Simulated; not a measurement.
# S4Fe2, PBE +U: a self-consistent calculation at fixed positions

Program: an electronic-structure code (development build), plane waves with its own PAW datasets. The cell is a known structure type with other elements put in, at an estimated volume. It was generated, and needn't be a real material.

## Input

Lengths are in Å, energies in eV and positions fractional. Keys for the starting density, mixing and convergence are left out.

```yaml
crystal:
  lattice:
    - [3.59527, 0.0, 0.0]
    - [0.0, 3.59527, 0.0]
    - [0.0, 0.0, 7.33523]
  atoms:
    - { symbol: S, position: [0.0, 0.0, 0.0], spin: 0.0 }
    - { symbol: S, position: [0.5, 0.5, 0.0], spin: 0.0 }
    - { symbol: S, position: [0.5, 0.0, 0.63], spin: 0.0 }
    - { symbol: S, position: [0.0, 0.5, 0.37], spin: 0.0 }
    - { symbol: Fe, position: [0.5, 0.0, 0.27], spin: 4.0 }
    - { symbol: Fe, position: [0.0, 0.5, 0.73], spin: 4.0 }
kpoints:
  mp_grid: { grid: [5, 5, 3], shift: [0.0, 0.0, 0.0] }
magnetization:
  spin_polarized: true
scf:
  occupations: { method: methfessel_paxton, width: 0.1025 }
hamiltonian:
  pseudopotentials: { kind: paw }
  xc: pbe
  hubbard:
    projectors: all-electron-ortho-atomic
    sites:
      - { species: Fe, l: d, u_eff: 6.86 }
      - { species: S, l: p, u_eff: 0.0 }
    v: [{ species: [Fe, S], l: [d, p], v: 1.59, r_cut: 3.169 }]
basis:
  ecutwfc: 420
```

## Result

- Free energy: -12563.6293 eV per cell, -2093.9382 eV per atom (its zero depends on the PAW datasets)
- Energy extrapolated to zero smearing: -12563.6290 eV per cell
- Valence electrons: 56
- k-points at the start of the run: 38 (the crystal's symmetry wasn't imposed)
- Spin: collinear
- Total spin moment of the cell: about 6.5 μB

Electrons near each atom are the smooth valence density's integral over a sphere (radii in Å: S 1.32, Fe 1.40). The spheres may overlap, only waves up to 11 Å⁻¹ are summed, and the values aren't ionic charges. The spin moments are the program's own, from other spheres that don't overlap.

| Atom | Electrons | Spin moment, μB |
|---|---|---|
| S 1 | 5.30 | -0.06 |
| S 2 | 5.30 | -0.06 |
| S 3 | 5.25 | -0.27 |
| S 4 | 5.25 | -0.27 |
| Fe 5 | 15.07 | 3.51 |
| Fe 6 | 15.07 | 3.51 |

Long-wave Fourier components of the smooth valence density, as its integral over the cell times exp(-iG·r), in electrons:

| h k l | d, Å | Re | Im |
|---|---|---|---|
| 0 0 1 | 7.335 | -0.59 | 0.00 |
| 0 0 2 | 3.668 | -17.9 | 0.00 |
| 0 1 1 | 3.228 | 0.00 | -19.0 |
| 0 1 -1 | 3.228 | 0.00 | 19.0 |
| 1 0 1 | 3.228 | 0.00 | 19.0 |
| 1 0 -1 | 3.228 | 0.00 | -19.0 |
| 0 1 2 | 2.567 | 0.00 | 1.33 |
| 0 1 -2 | 2.567 | 0.00 | -1.33 |
| 1 0 2 | 2.567 | 0.00 | -1.33 |
| 1 0 -2 | 2.567 | 0.00 | 1.33 |
| 1 1 0 | 2.542 | -20.2 | 0.00 |
| 1 -1 0 | 2.542 | -20.2 | 0.00 |
| 0 0 3 | 2.445 | 13.1 | 0.00 |
| 1 1 1 | 2.402 | 7.82 | 0.00 |

This state isn't known to be the ground state.
